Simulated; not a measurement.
# Sb4Se4Sn4, RPBE with spin-orbit coupling: a self-consistent calculation at fixed positions

Program: an electronic-structure code (development build), plane waves with its own PAW datasets. The cell is a known structure type with other elements put in, then strained and with its atoms displaced. It was generated, and needn't be a real material.

## Input

Lengths are in Å, energies in eV and positions fractional. Keys for the starting density, mixing and convergence are left out.

```yaml
crystal:
  lattice:
    - [8.313491, 0.076911, -0.024979]
    - [0.036493, 3.790354, 0.000524]
    - [-0.029902, 0.001321, 9.80169]
  atoms:
    - { symbol: Sb, position: [0.093708, 0.284321, 0.11878] }
    - { symbol: Sb, position: [0.350755, 0.786971, 0.614597] }
    - { symbol: Sb, position: [0.566045, 0.261264, 0.385909] }
    - { symbol: Sb, position: [0.915, 0.750553, 0.829693] }
    - { symbol: Se, position: [0.845587, 0.176324, 0.041156] }
    - { symbol: Se, position: [0.637768, 0.75367, 0.594609] }
    - { symbol: Se, position: [0.335209, 0.269098, 0.418913] }
    - { symbol: Se, position: [0.156867, 0.637131, 0.932078] }
    - { symbol: Sn, position: [0.51321, 0.229589, 0.828556] }
    - { symbol: Sn, position: [0.99115, 0.743309, 0.323168] }
    - { symbol: Sn, position: [0.019045, 0.238896, 0.666484] }
    - { symbol: Sn, position: [0.477682, 0.746081, 0.163868] }
kpoints:
  mp_grid: { grid: [2, 5, 2], shift: [0.5, 0.5, 0.0] }
magnetization:
  noncollinear: true
  spin_orbit: true
scf:
  occupations: { method: methfessel_paxton, width: 0.074 }
hamiltonian:
  pseudopotentials: { kind: paw_fr }
  xc: rpbe
basis:
  ecutwfc: 420
```

## Result

- Free energy: -72011.5121 eV per cell, -6000.9593 eV per atom (its zero depends on the PAW datasets)
- Energy extrapolated to zero smearing: -72011.5117 eV per cell
- Valence electrons: 180
- k-points at the start of the run: 10
- Spin: spinor wavefunctions, with every site's spin moment under 0.01 μB

Electrons near each atom are the smooth valence density's integral over a sphere (radii in Å: Sb 1.40, Se 1.40, Sn 1.40). The spheres may overlap, only waves up to 11 Å⁻¹ are summed, and the values aren't ionic charges.

| Atom | Electrons |
|---|---|
| Sb 1 | 13.55 |
| Sb 2 | 13.26 |
| Sb 3 | 13.86 |
| Sb 4 | 13.51 |
| Se 5 | 15.29 |
| Se 6 | 15.15 |
| Se 7 | 15.89 |
| Se 8 | 15.46 |
| Sn 9 | 12.05 |
| Sn 10 | 12.10 |
| Sn 11 | 12.35 |
| Sn 12 | 12.08 |

Long-wave Fourier components of the smooth valence density, as its integral over the cell times exp(-iG·r), in electrons:

| h k l | d, Å | Re | Im |
|---|---|---|---|
| 0 0 1 | 9.802 | -0.81 | 6.27 |
| 1 0 0 | 8.312 | 2.04 | -9.31 |
| 1 0 -1 | 6.359 | 39.2 | 0.11 |
| 1 0 1 | 6.321 | 29.2 | 8.14 |
| 0 0 2 | 4.901 | 7.16 | -0.74 |
| 1 0 -2 | 4.233 | -7.24 | -2.42 |
| 1 0 2 | 4.210 | 1.09 | -4.60 |
| 2 0 0 | 4.156 | 35.6 | 0.43 |
| 2 0 -1 | 3.835 | 0.71 | 2.52 |
| 2 0 1 | 3.818 | 0.83 | -5.73 |
| 0 1 0 | 3.790 | -3.00 | -1.62 |
| 0 1 1 | 3.535 | -18.7 | -0.99 |
| 0 1 -1 | 3.534 | 12.0 | -4.58 |
| 1 1 0 | 3.473 | -4.96 | 12.4 |

This state isn't known to be the ground state.
